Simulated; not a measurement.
# SmGe2Rh2, a composed functional: a self-consistent calculation at fixed positions

Program: an electronic-structure code (development build), plane waves with its own PAW datasets. The cell is a known structure type with other elements put in, at an estimated volume. It was generated, and needn't be a real material.

## Input

Lengths are in Å, energies in eV and positions fractional. Keys for the starting density, mixing and convergence are left out.

```yaml
crystal:
  lattice:
    - [0.0, 4.176743, 0.0]
    - [4.176743, 0.0, 0.0]
    - [2.088371, 2.088371, -4.8367]
  atoms:
    - { symbol: Sm, position: [0.0, 0.0, 0.0] }
    - { symbol: Ge, position: [0.375, 0.375, 0.25] }
    - { symbol: Ge, position: [0.625, 0.625, 0.75] }
    - { symbol: Rh, position: [0.75, 0.25, 0.5] }
    - { symbol: Rh, position: [0.25, 0.75, 0.5] }
kpoints:
  mp_grid: { grid: [5, 5, 4], shift: [0.0, 0.0, 0.5] }
magnetization:
  spin_polarized: false
scf:
  occupations: { method: fermi_dirac }
  lower_state_search: "off"
hamiltonian:
  pseudopotentials: { kind: paw }
  xc: { exchange: slater, correlation: none }
basis:
  ecutwfc: 420
```

## Result

- Free energy: -28482.2997 eV per cell, -5696.4599 eV per atom (its zero depends on the PAW datasets)
- Energy extrapolated to zero smearing: -28481.8795 eV per cell
- Valence electrons: 78
- k-points at the start of the run: 30
- Spin: not polarised

Electrons near each atom are the smooth valence density's integral over a sphere (radii in Å: Sm 1.40, Ge 1.40, Rh 1.40). The spheres may overlap, only waves up to 11 Å⁻¹ are summed, and the values aren't ionic charges.

| Atom | Electrons |
|---|---|
| Sm 1 | 13.73 |
| Ge 2 | 13.60 |
| Ge 3 | 13.60 |
| Rh 4 | 16.58 |
| Rh 5 | 16.58 |

Long-wave Fourier components of the smooth valence density, as its integral over the cell times exp(-iG·r), in electrons:

| h k l | d, Å | Re | Im |
|---|---|---|---|
| 0 0 1 | 4.837 | -15.9 | 0.00 |
| 0 1 0 | 3.835 | -4.85 | 0.00 |
| 0 1 1 | 3.835 | -4.85 | 0.00 |
| 1 0 0 | 3.835 | -4.85 | 0.00 |
| 1 0 1 | 3.835 | -4.85 | 0.00 |
| 1 1 1 | 2.953 | 6.50 | 0.00 |
| 1 -1 0 | 2.953 | 6.50 | 0.00 |
| 0 1 2 | 2.552 | 19.6 | 0.00 |
| 0 1 -1 | 2.552 | 19.6 | 0.00 |
| 1 0 2 | 2.552 | 19.6 | 0.00 |
| 1 0 -1 | 2.552 | 19.6 | 0.00 |
| 1 1 0 | 2.521 | 25.0 | 0.00 |
| 1 1 2 | 2.521 | 25.0 | 0.00 |
| 1 -1 1 | 2.521 | 25.0 | 0.00 |

This state isn't known to be the ground state.
